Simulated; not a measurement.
# CaPd2Si2, r2SCAN: a self-consistent calculation at fixed positions

Program: an electronic-structure code (development build), plane waves with its own PAW datasets. The cell is a known structure type with other elements put in, then strained and with its atoms displaced. It was generated, and needn't be a real material.

## Input

Lengths are in Å, energies in eV and positions fractional. Keys for the starting density, mixing and convergence are left out.

```yaml
crystal:
  lattice:
    - [0.039782, 4.114119, 0.012944]
    - [4.105125, 0.039782, -0.003877]
    - [2.076996, 2.061784, -4.801588]
  atoms:
    - { symbol: Ca, position: [0.998081, 0.969997, 0.009325] }
    - { symbol: Pd, position: [0.735339, 0.241757, 0.511911] }
    - { symbol: Pd, position: [0.25062, 0.729955, 0.502399] }
    - { symbol: Si, position: [0.346244, 0.350347, 0.26672] }
    - { symbol: Si, position: [0.643623, 0.623164, 0.732064] }
kpoints:
  mp_grid: { grid: [5, 5, 4], shift: [0.0, 0.0, 0.0] }
magnetization:
  spin_polarized: false
scf:
  occupations: { method: cold, width: 0.1079 }
  lower_state_search: "off"
hamiltonian:
  pseudopotentials: { kind: paw }
  xc: r2scan
basis:
  ecutwfc: 500
```

## Result

- Free energy: -17074.8465 eV per cell, -3414.9693 eV per atom (its zero depends on the PAW datasets)
- Energy extrapolated to zero smearing: -17074.8465 eV per cell
- Valence electrons: 54
- k-points at the start of the run: 51
- Spin: not polarised

Electrons near each atom are the smooth valence density's integral over a sphere (radii in Å: Ca 1.40, Pd 1.40, Si 1.40). The spheres may overlap, only waves up to 11 Å⁻¹ are summed, and the values aren't ionic charges.

| Atom | Electrons |
|---|---|
| Ca 1 | 8.51 |
| Pd 2 | 17.83 |
| Pd 3 | 17.82 |
| Si 4 | 3.86 |
| Si 5 | 3.97 |

Long-wave Fourier components of the smooth valence density, as its integral over the cell times exp(-iG·r), in electrons:

| h k l | d, Å | Re | Im |
|---|---|---|---|
| 0 0 1 | 4.806 | -22.9 | 0.90 |
| 1 0 0 | 3.790 | 3.21 | -0.05 |
| 0 1 1 | 3.777 | 5.98 | 0.74 |
| 1 0 1 | 3.773 | 4.48 | -0.41 |
| 0 1 0 | 3.772 | 3.18 | 0.97 |
| 1 1 1 | 2.934 | -15.4 | -0.99 |
| 1 -1 0 | 2.878 | -15.3 | -0.04 |
| 1 0 -1 | 2.535 | 7.29 | 0.50 |
| 0 1 2 | 2.528 | 3.72 | 0.42 |
| 0 1 -1 | 2.523 | 5.66 | 1.26 |
| 1 0 2 | 2.520 | 5.79 | -0.48 |
| 1 1 0 | 2.508 | 23.9 | 3.52 |
| 1 1 2 | 2.501 | 24.3 | 1.23 |
| 1 -1 -1 | 2.475 | 23.8 | -0.53 |

This state isn't known to be the ground state.
